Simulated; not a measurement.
# CuO, a composed functional: a self-consistent calculation at fixed positions

Program: an electronic-structure code (development build), plane waves with its own PAW datasets. The cell is a known structure type with other elements put in, at an estimated volume. It was generated, and needn't be a real material.

## Input

Lengths are in Å, energies in eV and positions fractional. Keys for the starting density, mixing and convergence are left out.

```yaml
crystal:
  lattice:
    - [0.0, 2.153623, 2.153623]
    - [2.153623, 0.0, 2.153623]
    - [2.153623, 2.153623, 0.0]
  atoms:
    - { symbol: Cu, position: [0.0, 0.0, 0.0], spin: 1.0 }
    - { symbol: O, position: [0.5, 0.5, 0.5] }
kpoints:
  mp_grid: { grid: [7, 7, 7], shift: [0, 0, 0] }
magnetization:
  spin_polarized: true
scf:
  occupations: { method: fermi_dirac }
hamiltonian:
  pseudopotentials: { kind: paw }
  xc: { preset: r2scan0, exx: 0.21 }
basis:
  ecutwfc: 500
```

## Result

- Free energy: -7196.1333 eV per cell, -3598.0667 eV per atom (its zero depends on the PAW datasets)
- Energy extrapolated to zero smearing: -7196.1333 eV per cell
- Valence electrons: 25
- k-points at the start of the run: 20
- Spin: collinear
- Total spin moment of the cell: about 1.0 μB

Electrons near each atom are the smooth valence density's integral over a sphere (radii in Å: Cu 1.40, O 0.95). The spheres may overlap, only waves up to 11 Å⁻¹ are summed, and the values aren't ionic charges. The spin moments are the program's own, from other spheres that don't overlap.

| Atom | Electrons | Spin moment, μB |
|---|---|---|
| Cu 1 | 18.43 | 0.83 |
| O 2 | 5.77 | 0.18 |

Long-wave Fourier components of the smooth valence density, as its integral over the cell times exp(-iG·r), in electrons:

| h k l | d, Å | Re | Im |
|---|---|---|---|
| 0 0 1 | 2.487 | 9.24 | 0.00 |
| 0 1 0 | 2.487 | 9.24 | 0.00 |
| 1 0 0 | 2.487 | 9.24 | 0.00 |
| 1 1 1 | 2.487 | 9.24 | 0.00 |
| 0 1 1 | 2.154 | 15.3 | 0.00 |
| 1 0 1 | 2.154 | 15.5 | 0.00 |
| 1 1 0 | 2.154 | 15.3 | 0.00 |
| 0 1 -1 | 1.523 | 10.7 | 0.00 |
| 1 0 -1 | 1.523 | 10.5 | 0.00 |
| 1 1 2 | 1.523 | 10.7 | 0.00 |
| 1 2 1 | 1.523 | 10.5 | 0.00 |
| 1 -1 0 | 1.523 | 10.7 | 0.00 |
| 2 1 1 | 1.523 | 10.7 | 0.00 |
| 0 1 2 | 1.299 | 5.89 | 0.00 |

This state isn't known to be the ground state.
